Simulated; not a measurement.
# TiO2H2, ωPBEh: a self-consistent calculation at fixed positions

Program: an electronic-structure code (development build), plane waves with its own PAW datasets. The cell is a known structure type with other elements put in, at an estimated volume. It was generated, and needn't be a real material.

## Input

Lengths are in Å, energies in eV and positions fractional. Keys for the starting density, mixing and convergence are left out.

```yaml
crystal:
  lattice:
    - [3.240041, 0.0, 0.0]
    - [-1.620021, 2.80596, 0.0]
    - [0.0, 0.0, 4.772812]
  atoms:
    - { symbol: Ti, position: [0.0, 0.0, 0.0], spin: 1.0 }
    - { symbol: O, position: [0.3333, 0.6667, 0.2153] }
    - { symbol: O, position: [0.6667, 0.3333, 0.7847] }
    - { symbol: H, position: [0.3333, 0.6667, 0.4537] }
    - { symbol: H, position: [0.6667, 0.3333, 0.5463] }
kpoints:
  mp_grid: { grid: [4, 4, 2], shift: [0, 0, 0] }
magnetization:
  spin_polarized: true
scf:
  occupations: { method: fermi_dirac, width: 0.0127 }
hamiltonian:
  pseudopotentials: { kind: paw }
  xc: wpbeh
basis:
  ecutwfc: 420
```

## Result

The hybrid ran on the mesh above. Its free energy and density were then corrected to a 6×6×4 mesh, by adding the change that a PBE run showed between the two meshes.

- Free energy: -3668.3579 eV per cell, -733.6716 eV per atom (its zero depends on the PAW datasets)
- Valence electrons: 26
- Spin: collinear
- Total spin moment of the cell: about 1.8 μB

Electrons near each atom are the smooth valence density's integral over a sphere (radii in Å: Ti 1.40, O 0.95, H 0.66). The spheres may overlap, only waves up to 11 Å⁻¹ are summed, and the values aren't ionic charges. The spin moments are the program's own, from other spheres that don't overlap.

| Atom | Electrons | Spin moment, μB |
|---|---|---|
| Ti 1 | 11.22 | 1.28 |
| O 2 | 5.79 | 0.00 |
| O 3 | 5.79 | 0.00 |
| H 4 | 0.72 | 0.02 |
| H 5 | 0.72 | 0.02 |

Long-wave Fourier components of the smooth valence density, as its integral over the cell times exp(-iG·r), in electrons:

| h k l | d, Å | Re | Im |
|---|---|---|---|
| 0 0 1 | 4.773 | 10.5 | 0.00 |
| 0 1 0 | 2.806 | 2.26 | 0.00 |
| 1 0 0 | 2.806 | 2.32 | 0.00 |
| 1 -1 0 | 2.806 | 2.25 | 0.00 |
| 0 1 1 | 2.419 | 12.3 | 0.00 |
| 0 1 -1 | 2.419 | -0.99 | 0.00 |
| 1 0 1 | 2.419 | -0.88 | 0.00 |
| 1 0 -1 | 2.419 | 12.3 | 0.00 |
| 1 -1 1 | 2.419 | 12.3 | 0.00 |
| 1 -1 -1 | 2.419 | -0.99 | 0.00 |
| 0 0 2 | 2.386 | -0.28 | 0.00 |
| 0 1 2 | 1.818 | 8.13 | 0.00 |
| 0 1 -2 | 1.818 | 4.74 | 0.00 |
| 1 0 2 | 1.818 | 4.94 | 0.00 |

This state isn't known to be the ground state. A hybrid can settle in a wrong state on a partly filled d or f shell, so these values are doubtful.
